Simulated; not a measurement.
# Ag2Sc2O4, a composed functional: a self-consistent calculation at fixed positions

Program: an electronic-structure code (development build), plane waves with its own PAW datasets. The cell is strained, with displaced atoms. It was generated, and needn't be a real material.

## Input

Lengths are in Å, energies in eV and positions fractional. Keys for the starting density, mixing and convergence are left out.

```yaml
crystal:
  lattice:
    - [1.573652, 2.785255, -0.058744]
    - [-1.582377, 2.790292, -0.078229]
    - [0.074652, -0.302979, 12.790687]
  atoms:
    - { symbol: Ag, position: [0.320703, 0.361303, 0.247292] }
    - { symbol: Ag, position: [0.677063, 0.657988, 0.747158] }
    - { symbol: Sc, position: [0.991584, 0.958984, 0.996635] }
    - { symbol: Sc, position: [0.036323, 0.960717, 0.491966] }
    - { symbol: O, position: [0.329878, 0.383609, 0.08473] }
    - { symbol: O, position: [0.66739, 0.677901, 0.579127] }
    - { symbol: O, position: [0.345623, 0.33374, 0.418717] }
    - { symbol: O, position: [0.659898, 0.682448, 0.916661] }
kpoints:
  mp_grid: { grid: [7, 7, 2], shift: [0.0, 0.5, 0.5] }
magnetization:
  spin_polarized: false
scf:
  occupations: { method: fermi_dirac }
  lower_state_search: "off"
hamiltonian:
  pseudopotentials: { kind: paw }
  xc: { exchange: r2scan, correlation: pbe }
basis:
  ecutwfc: 500
```

## Result

- Free energy: -21771.7691 eV per cell, -2721.4711 eV per atom (its zero depends on the PAW datasets)
- Energy extrapolated to zero smearing: -21771.7691 eV per cell
- Valence electrons: 84
- k-points at the start of the run: 49
- Spin: not polarised

Electrons near each atom are the smooth valence density's integral over a sphere (radii in Å: Ag 1.40, Sc 1.40, O 0.95). The spheres may overlap, only waves up to 11 Å⁻¹ are summed, and the values aren't ionic charges.

| Atom | Electrons |
|---|---|
| Ag 1 | 18.01 |
| Ag 2 | 17.97 |
| Sc 3 | 10.12 |
| Sc 4 | 10.13 |
| O 5 | 5.77 |
| O 6 | 5.74 |
| O 7 | 5.80 |
| O 8 | 5.78 |

Long-wave Fourier components of the smooth valence density, as the integral over the cell of the density times exp(-iG·r), in electrons:

| h k l | d, Å | Re | Im |
|---|---|---|---|
| 0 0 1 | 12.779 | -0.15 | -0.41 |
| 0 0 2 | 6.389 | -3.82 | 0.12 |
| 0 0 3 | 4.260 | -0.66 | -0.68 |
| 0 0 4 | 3.195 | 30.5 | 3.67 |
| 1 1 0 | 2.785 | -7.21 | 3.44 |
| 1 1 -1 | 2.749 | -27.7 | 4.49 |
| 0 1 0 | 2.749 | -11.8 | 4.96 |
| 1 0 0 | 2.743 | -7.75 | -1.04 |
| 0 1 -1 | 2.707 | 24.8 | -1.35 |
| 1 1 1 | 2.695 | 28.5 | -0.01 |
| 1 0 -1 | 2.689 | 28.4 | 1.20 |
| 1 0 1 | 2.674 | -27.5 | 0.72 |
| 0 1 1 | 2.669 | -26.0 | 2.37 |
| 1 1 -2 | 2.600 | 17.0 | 1.12 |

This state isn't known to be the ground state.
